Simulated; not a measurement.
# SnP, a composed functional: a self-consistent calculation at fixed positions

Program: an electronic-structure code (development build), plane waves with its own PAW datasets. The cell matches entry 4343767 of the Crystallography Open Database, at 1.018 times its volume per atom.

## Input

Lengths are in Å, energies in eV and positions fractional. Keys for the starting density, mixing and convergence are left out.

```yaml
crystal:
  lattice:
    - [0.0, 3.853868, 0.0]
    - [3.853868, 0.0, 0.0]
    - [1.926934, 1.926934, -2.999297]
  atoms:
    - { symbol: Sn, position: [0.0, 0.0, 0.0] }
    - { symbol: P, position: [0.428, 0.428, 0.144] }
kpoints:
  mp_grid: { grid: [6, 6, 6], shift: [0.0, 0.0, 0.5] }
magnetization:
  spin_polarized: false
scf:
  occupations: { method: fermi_dirac }
  lower_state_search: "off"
hamiltonian:
  pseudopotentials: { kind: paw }
  xc: { exchange: r2scan, correlation: pbesol }
basis:
  ecutwfc: 500
```

## Result

- Free energy: -6809.5123 eV per cell, -3404.7562 eV per atom (its zero depends on the PAW datasets)
- Energy extrapolated to zero smearing: -6809.5039 eV per cell
- Valence electrons: 19
- k-points at the start of the run: 28
- Spin: not polarised

Electrons near each atom are the smooth valence density's integral over a sphere (radii in Å: Sn 1.40, P 1.39). The spheres may overlap, only waves up to 11 Å⁻¹ are summed, and the values aren't ionic charges.

| Atom | Electrons |
|---|---|
| Sn 1 | 12.18 |
| P 2 | 4.53 |

Long-wave Fourier components of the smooth valence density, as its integral over the cell times exp(-iG·r), in electrons:

| h k l | d, Å | Re | Im |
|---|---|---|---|
| 0 1 0 | 3.242 | 6.75 | -0.92 |
| 0 1 1 | 3.242 | 6.75 | 0.92 |
| 1 0 0 | 3.242 | 6.75 | -0.92 |
| 1 0 1 | 3.242 | 6.75 | 0.92 |
| 0 0 1 | 2.999 | 9.24 | -1.46 |
| 1 1 1 | 2.725 | 8.87 | 0.00 |
| 1 -1 0 | 2.725 | 8.87 | 0.00 |
| 1 1 0 | 2.017 | 5.47 | 0.22 |
| 1 1 2 | 2.017 | 5.47 | -0.22 |
| 1 -1 1 | 2.017 | 5.47 | -0.22 |
| 1 -1 -1 | 2.017 | 5.47 | 0.22 |
| 0 2 1 | 1.927 | 5.12 | 0.00 |
| 2 0 1 | 1.927 | 5.12 | 0.00 |
| 0 1 2 | 1.775 | 4.39 | -0.07 |

This state isn't known to be the ground state.
